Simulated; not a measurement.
# Ca2Cr2O8, PBE: a self-consistent calculation at fixed positions

Program: an electronic-structure code (development build), plane waves with its own PAW datasets. The cell is strained, with displaced atoms. It was generated, and needn't be a real material.

## Input

Lengths are in Å, energies in eV and positions fractional. Keys for the starting density, mixing and convergence are left out.

```yaml
crystal:
  lattice:
    - [-3.665973, 3.666012, 3.206031]
    - [3.665628, -3.665503, 3.205053]
    - [3.665334, 3.664863, -3.205449]
  atoms:
    - { symbol: Ca, position: [0.001856, 0.993099, 0.006583] }
    - { symbol: Ca, position: [0.751167, 0.255422, 0.494469] }
    - { symbol: Cr, position: [0.495154, 0.499892, 0.001368] }
    - { symbol: Cr, position: [0.251431, 0.755861, 0.498717] }
    - { symbol: O, position: [0.520481, 0.338673, 0.163353] }
    - { symbol: O, position: [0.09862, 0.422452, 0.337331] }
    - { symbol: O, position: [0.181385, 0.353891, 0.831064] }
    - { symbol: O, position: [0.091431, 0.753031, 0.662388] }
    - { symbol: O, position: [0.259036, 0.916373, 0.337917] }
    - { symbol: O, position: [0.654807, 0.487235, 0.827681] }
    - { symbol: O, position: [0.585589, 0.91563, 0.665067] }
    - { symbol: O, position: [0.655089, 0.826775, 0.168058] }
kpoints:
  mp_grid: { grid: [4, 4, 4], shift: [0.5, 0.5, 0.5] }
magnetization:
  spin_polarized: false
scf:
  occupations: { method: fermi_dirac }
  lower_state_search: "off"
hamiltonian:
  pseudopotentials: { kind: paw }
  xc: pbe
basis:
  ecutwfc: 420
```

## Result

- Free energy: -14936.5904 eV per cell, -1244.7159 eV per atom (its zero depends on the PAW datasets)
- Energy extrapolated to zero smearing: -14936.5904 eV per cell
- Valence electrons: 96
- k-points at the start of the run: 32
- Spin: not polarised

Electrons near each atom are the smooth valence density's integral over a sphere (radii in Å: Ca 1.40, Cr 1.40, O 0.95). The spheres may overlap, only waves up to 11 Å⁻¹ are summed, and the values aren't ionic charges.

| Atom | Electrons |
|---|---|
| Ca 1 | 8.36 |
| Ca 2 | 8.42 |
| Cr 3 | 17.82 |
| Cr 4 | 17.70 |
| O 5 | 5.78 |
| O 6 | 5.73 |
| O 7 | 5.83 |
| O 8 | 5.81 |
| O 9 | 5.84 |
| O 10 | 5.73 |
| O 11 | 5.72 |
| O 12 | 5.78 |

Long-wave Fourier components of the smooth valence density, as its integral over the cell times exp(-iG·r), in electrons:

| h k l | d, Å | Re | Im |
|---|---|---|---|
| 1 -1 0 | 5.184 | -0.88 | -0.19 |
| 0 0 1 | 5.183 | -0.63 | -0.57 |
| 1 0 0 | 4.826 | -9.29 | -8.34 |
| 1 0 -1 | 4.826 | -8.52 | 7.78 |
| 0 1 0 | 4.826 | -8.22 | 8.08 |
| 0 1 -1 | 4.826 | -8.32 | -6.93 |
| 1 -1 -1 | 3.666 | 43.0 | -0.11 |
| 1 -1 1 | 3.665 | 43.1 | 0.44 |
| 1 1 -1 | 3.205 | 2.12 | 1.48 |
| 2 -1 0 | 2.919 | -9.90 | 10.7 |
| 2 -1 -1 | 2.919 | -10.7 | -10.3 |
| 1 -2 0 | 2.919 | -10.8 | 9.83 |
| 1 0 1 | 2.919 | -10.7 | 10.9 |
| 1 -2 1 | 2.919 | -9.87 | -12.2 |

This state isn't known to be the ground state.
